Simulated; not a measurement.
# TlYb, r2SCAN0: a self-consistent calculation at fixed positions

Program: an electronic-structure code (development build), plane waves with its own PAW datasets. The cell is a known structure type with other elements put in, at an estimated volume. It was generated, and needn't be a real material.

## Input

Lengths are in Å, energies in eV and positions fractional. Keys for the starting density, mixing and convergence are left out.

```yaml
crystal:
  lattice:
    - [3.827037, 0.0, 0.0]
    - [0.0, 3.827037, 0.0]
    - [0.0, 0.0, 3.827037]
  atoms:
    - { symbol: Tl, position: [0.0, 0.0, 0.0] }
    - { symbol: Yb, position: [0.5, 0.5, 0.5] }
kpoints:
  mp_grid: { grid: [3, 3, 3], shift: [0, 0, 0] }
magnetization:
  spin_polarized: false
scf:
  occupations: { method: fermi_dirac }
hamiltonian:
  pseudopotentials: { kind: paw }
  xc: r2scan0
basis:
  ecutwfc: 500
```

## Result

The hybrid ran on the mesh above. Its free energy and density were then corrected to a 5×5×5 mesh, by adding the change that an r2SCAN run showed between the two meshes.

- Free energy: -25257.0955 eV per cell, -12628.5478 eV per atom (its zero depends on the PAW datasets)
- Valence electrons: 37
- k-points at the start of the run: 4
- Spin: not polarised

Electrons near each atom are the smooth valence density's integral over a sphere (radii in Å: Tl 1.40, Yb 1.40). The spheres may overlap, only waves up to 11 Å⁻¹ are summed, and the values aren't ionic charges.

| Atom | Electrons |
|---|---|
| Tl 1 | 11.39 |
| Yb 2 | 22.10 |

Long-wave Fourier components of the smooth valence density, as its integral over the cell times exp(-iG·r), in electrons:

| h k l | d, Å | Re | Im |
|---|---|---|---|
| 0 0 1 | 3.827 | -9.97 | 0.00 |
| 0 1 0 | 3.827 | -9.97 | 0.00 |
| 1 0 0 | 3.827 | -9.97 | 0.00 |
| 0 1 1 | 2.706 | 21.6 | 0.00 |
| 0 1 -1 | 2.706 | 21.6 | 0.00 |
| 1 0 1 | 2.706 | 21.6 | 0.00 |
| 1 0 -1 | 2.706 | 21.6 | 0.00 |
| 1 1 0 | 2.706 | 21.6 | 0.00 |
| 1 -1 0 | 2.706 | 21.6 | 0.00 |
| 1 1 1 | 2.209 | -8.88 | 0.00 |
| 1 1 -1 | 2.209 | -8.88 | 0.00 |
| 1 -1 1 | 2.209 | -8.88 | 0.00 |
| 1 -1 -1 | 2.209 | -8.88 | 0.00 |
| 0 0 2 | 1.913 | 15.0 | 0.00 |

A later search on this cell and these settings reached a state 12 meV per atom lower, so the state above isn't the ground state.
